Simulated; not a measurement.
# Ba4Sn3BrAg8S16, r2SCAN: a self-consistent calculation at fixed positions

Program: an electronic-structure code (development build), plane waves with its own PAW datasets. The cell is a crystal's, with a point defect. It was generated, and needn't be a real material.

## Input

Lengths are in Å, energies in eV and positions fractional. Keys for the starting density, mixing and convergence are left out.

```yaml
crystal:
  lattice:
    - [3.55576, 4.249215, 10.591808]
    - [10.848743, -3.992144, 3.366225]
    - [3.692704, 4.073296, -3.508623]
  atoms:
    - { symbol: Ba, position: [0.004794, 0.002232, 0.997578] }
    - { symbol: Ba, position: [0.008778, 0.499551, 0.503329] }
    - { symbol: Ba, position: [0.495346, 0.504031, 0.984036] }
    - { symbol: Ba, position: [0.499585, 0.00686, 0.518382] }
    - { symbol: Sn, position: [0.252195, 0.747965, 0.495894] }
    - { symbol: Sn, position: [0.252118, 0.247992, 0.987031] }
    - { symbol: Sn, position: [0.750435, 0.261226, 0.514917] }
    - { symbol: Br, position: [0.744744, 0.737788, 0.005215] }
    - { symbol: Ag, position: [0.116578, 0.159053, 0.440067] }
    - { symbol: Ag, position: [0.101641, 0.642003, 0.962063] }
    - { symbol: Ag, position: [0.600252, 0.638491, 0.450449] }
    - { symbol: Ag, position: [0.593288, 0.147663, 0.97624] }
    - { symbol: Ag, position: [0.398778, 0.850003, 0.058406] }
    - { symbol: Ag, position: [0.403615, 0.352791, 0.53355] }
    - { symbol: Ag, position: [0.88721, 0.362324, 0.018885] }
    - { symbol: Ag, position: [0.899603, 0.847675, 0.540991] }
    - { symbol: S, position: [0.267556, 0.931921, 0.32232] }
    - { symbol: S, position: [0.260859, 0.428764, 0.839317] }
    - { symbol: S, position: [0.765259, 0.434122, 0.320063] }
    - { symbol: S, position: [0.775602, 0.927619, 0.826334] }
    - { symbol: S, position: [0.450922, 0.562713, 0.454368] }
    - { symbol: S, position: [0.428376, 0.066217, 0.966268] }
    - { symbol: S, position: [0.934453, 0.068489, 0.480665] }
    - { symbol: S, position: [0.935072, 0.573073, 0.962654] }
    - { symbol: S, position: [0.238303, 0.261657, 0.371364] }
    - { symbol: S, position: [0.230788, 0.758763, 0.866571] }
    - { symbol: S, position: [0.740064, 0.76118, 0.356936] }
    - { symbol: S, position: [0.727052, 0.260477, 0.873593] }
    - { symbol: S, position: [0.066506, 0.247755, 0.812038] }
    - { symbol: S, position: [0.070554, 0.746745, 0.344497] }
    - { symbol: S, position: [0.552542, 0.737195, 0.8399] }
    - { symbol: S, position: [0.568152, 0.235266, 0.309445] }
kpoints:
  mp_grid: { grid: [2, 2, 3], shift: [0.5, 0.0, 0.0] }
magnetization:
  spin_polarized: false
scf:
  occupations: { method: fermi_dirac }
  lower_state_search: "off"
hamiltonian:
  pseudopotentials: { kind: paw }
  xc: r2scan
basis:
  ecutwfc: 500
```

## Result

- Free energy: -120113.3534 eV per cell, -3753.5423 eV per atom (its zero depends on the PAW datasets)
- Energy extrapolated to zero smearing: -120113.2654 eV per cell
- Valence electrons: 337
- k-points at the start of the run: 6
- Spin: not polarised

Electrons near each atom are the smooth valence density's integral over a sphere (radii in Å: Ba 1.40, Sn 1.40, Br 1.40, Ag 1.40, S 1.32). The spheres may overlap, only waves up to 11 Å⁻¹ are summed, and the values aren't ionic charges.

| Atom | Electrons |
|---|---|
| Ba 1 | 7.29 |
| Ba 2 | 7.30 |
| Ba 3 | 7.31 |
| Ba 4 | 7.29 |
| Sn 5 | 12.31 |
| Sn 6 | 12.38 |
| Sn 7 | 12.26 |
| Br 8 | 6.04 |
| Ag 9 | 18.04 |
| Ag 10 | 18.00 |
| Ag 11 | 18.03 |
| Ag 12 | 17.99 |
| Ag 13 | 18.00 |
| Ag 14 | 17.89 |
| Ag 15 | 17.91 |
| Ag 16 | 17.96 |
| S 17 | 5.36 |
| S 18 | 5.40 |
| S 19 | 5.36 |
| S 20 | 5.19 |
| S 21 | 5.36 |
| S 22 | 5.37 |
| S 23 | 5.24 |
| S 24 | 5.27 |
| S 25 | 5.39 |
| S 26 | 5.31 |
| S 27 | 5.20 |
| S 28 | 5.34 |
| S 29 | 5.35 |
| S 30 | 5.41 |
| S 31 | 5.24 |
| S 32 | 5.30 |

Long-wave Fourier components of the smooth valence density, as its integral over the cell times exp(-iG·r), in electrons:

| h k l | d, Å | Re | Im |
|---|---|---|---|
| 1 0 0 | 10.821 | -3.32 | -8.89 |
| 0 1 0 | 10.812 | -5.46 | -7.50 |
| 1 1 0 | 10.022 | 4.32 | -0.83 |
| 1 -1 0 | 6.424 | -6.20 | -6.21 |
| 0 0 1 | 6.360 | -4.45 | -2.04 |
| 0 1 1 | 6.050 | 3.60 | -8.22 |
| 2 1 0 | 5.930 | -3.45 | 11.8 |
| 1 2 0 | 5.925 | -3.46 | 13.0 |
| 1 0 -1 | 5.919 | 1.68 | -9.83 |
| 1 1 1 | 5.469 | -58.2 | -1.16 |
| 2 0 0 | 5.411 | 13.4 | -0.20 |
| 0 2 0 | 5.406 | -60.6 | 0.17 |
| 1 1 -1 | 5.277 | 9.52 | 0.79 |
| 1 0 1 | 5.132 | -2.96 | 0.82 |

This state isn't known to be the ground state.
